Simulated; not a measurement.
# ZrRb2Br6, PBE: a self-consistent calculation at fixed positions

Program: an electronic-structure code (development build), plane waves with its own PAW datasets. The cell is a known structure type with other elements put in, at an estimated volume. It was generated, and needn't be a real material.

## Input

Lengths are in Å, energies in eV and positions fractional. Keys for the starting density, mixing and convergence are left out.

```yaml
crystal:
  lattice:
    - [0.0, 5.220869, 5.220869]
    - [5.220869, 0.0, 5.220869]
    - [5.220869, 5.220869, 0.0]
  atoms:
    - { symbol: Zr, position: [0.0, 0.0, 0.0] }
    - { symbol: Rb, position: [0.25, 0.25, 0.25] }
    - { symbol: Rb, position: [0.75, 0.75, 0.75] }
    - { symbol: Br, position: [0.76, 0.24, 0.24] }
    - { symbol: Br, position: [0.24, 0.76, 0.24] }
    - { symbol: Br, position: [0.24, 0.76, 0.76] }
    - { symbol: Br, position: [0.76, 0.24, 0.76] }
    - { symbol: Br, position: [0.24, 0.24, 0.76] }
    - { symbol: Br, position: [0.76, 0.76, 0.24] }
kpoints:
  mp_grid: { grid: [3, 3, 3], shift: [0.0, 0.0, 0.0] }
magnetization:
  spin_polarized: false
scf:
  occupations: { method: methfessel_paxton, width: 0.0127 }
  lower_state_search: "off"
hamiltonian:
  pseudopotentials: { kind: paw }
  xc: pbe
basis:
  ecutwfc: 420
```

## Result

- Free energy: -27431.5945 eV per cell, -3047.9549 eV per atom (its zero depends on the PAW datasets)
- Energy extrapolated to zero smearing: -27431.5945 eV per cell
- Valence electrons: 72
- k-points at the start of the run: 4
- Spin: not polarised

Electrons near each atom are the smooth valence density's integral over a sphere (radii in Å: Zr 1.40, Rb 1.40, Br 1.40). The spheres may overlap, only waves up to 11 Å⁻¹ are summed, and the values aren't ionic charges.

| Atom | Electrons |
|---|---|
| Zr 1 | 10.25 |
| Rb 2 | 7.44 |
| Rb 3 | 7.44 |
| Br 4 | 6.18 |
| Br 5 | 6.18 |
| Br 6 | 6.18 |
| Br 7 | 6.18 |
| Br 8 | 6.18 |
| Br 9 | 6.18 |

Long-wave Fourier components of the smooth valence density, as its integral over the cell times exp(-iG·r), in electrons:

| h k l | d, Å | Re | Im |
|---|---|---|---|
| 0 0 1 | 6.029 | 11.8 | 0.00 |
| 0 1 0 | 6.029 | 11.8 | 0.00 |
| 1 0 0 | 6.029 | 11.8 | 0.00 |
| 1 1 1 | 6.029 | 11.8 | 0.00 |
| 0 1 1 | 5.221 | 6.49 | 0.00 |
| 1 0 1 | 5.221 | 6.49 | 0.00 |
| 1 1 0 | 5.221 | 6.49 | 0.00 |
| 1 2 1 | 3.692 | 9.77 | 0.00 |
| 2 1 1 | 3.692 | 9.77 | 0.00 |
| 0 1 -1 | 3.692 | 9.77 | 0.00 |
| 1 0 -1 | 3.692 | 9.77 | 0.00 |
| 1 1 2 | 3.692 | 9.77 | 0.00 |
| 1 -1 0 | 3.692 | 9.77 | 0.00 |
| 0 1 2 | 3.148 | 5.74 | 0.00 |

This state isn't known to be the ground state.
